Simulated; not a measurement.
# P4Cr2, PBE: a self-consistent calculation at fixed positions

Program: an electronic-structure code (development build), plane waves with its own PAW datasets. The cell is strained, with displaced atoms. It was generated, and needn't be a real material.

## Input

Lengths are in Å, energies in eV and positions fractional. Keys for the starting density, mixing and convergence are left out.

```yaml
crystal:
  lattice:
    - [0.023629, 3.118611, -0.029509]
    - [3.993034, -1.527324, 0.039552]
    - [-0.6248, 1.614623, -6.274785]
  atoms:
    - { symbol: P, position: [0.526857, 0.839115, 0.591904] }
    - { symbol: P, position: [0.278015, 0.14054, 0.414771] }
    - { symbol: P, position: [0.105374, 0.230456, 0.006602] }
    - { symbol: P, position: [0.797819, 0.750728, 0.044291] }
    - { symbol: Cr, position: [0.88912, 0.395133, 0.683448] }
    - { symbol: Cr, position: [0.262647, 0.638564, 0.281258] }
kpoints:
  mp_grid: { grid: [6, 5, 3], shift: [0.0, 0.5, 0.0] }
magnetization:
  spin_polarized: false
scf:
  occupations: { method: fermi_dirac }
  lower_state_search: "off"
hamiltonian:
  pseudopotentials: { kind: paw }
  xc: pbe
basis:
  ecutwfc: 420
```

## Result

- Free energy: -9777.2398 eV per cell, -1629.5400 eV per atom (its zero depends on the PAW datasets)
- Energy extrapolated to zero smearing: -9777.2092 eV per cell
- Valence electrons: 48
- k-points at the start of the run: 46
- Spin: not polarised

Electrons near each atom are the smooth valence density's integral over a sphere (radii in Å: P 1.39, Cr 1.40). The spheres may overlap, only waves up to 11 Å⁻¹ are summed, and the values aren't ionic charges.

| Atom | Electrons |
|---|---|
| P 1 | 5.10 |
| P 2 | 5.18 |
| P 3 | 5.02 |
| P 4 | 5.59 |
| Cr 5 | 13.92 |
| Cr 6 | 14.61 |

Long-wave Fourier components of the smooth valence density, as the integral over the cell of the density times exp(-iG·r), in electrons:

| h k l | d, Å | Re | Im |
|---|---|---|---|
| 0 0 1 | 6.255 | -6.53 | -1.98 |
| 0 1 0 | 3.981 | -12.2 | 1.98 |
| 0 1 -1 | 3.535 | -9.59 | 1.89 |
| 0 1 1 | 3.206 | 14.4 | -0.08 |
| 0 0 2 | 3.128 | -10.3 | -4.77 |
| 1 0 0 | 2.858 | 6.11 | -4.08 |
| 1 -1 1 | 2.848 | 12.4 | -3.90 |
| 1 0 1 | 2.831 | -14.3 | 7.29 |
| 1 -1 0 | 2.778 | -12.5 | 6.95 |
| 0 1 -2 | 2.599 | 14.3 | -5.75 |
| 1 -1 2 | 2.439 | 11.4 | -0.53 |
| 1 0 -1 | 2.417 | 12.4 | -5.30 |
| 1 0 2 | 2.369 | 5.14 | -0.55 |
| 0 1 2 | 2.340 | 5.03 | 0.23 |

This state isn't known to be the ground state. Spin polarisation was switched off, and a magnetic state may lie much lower.
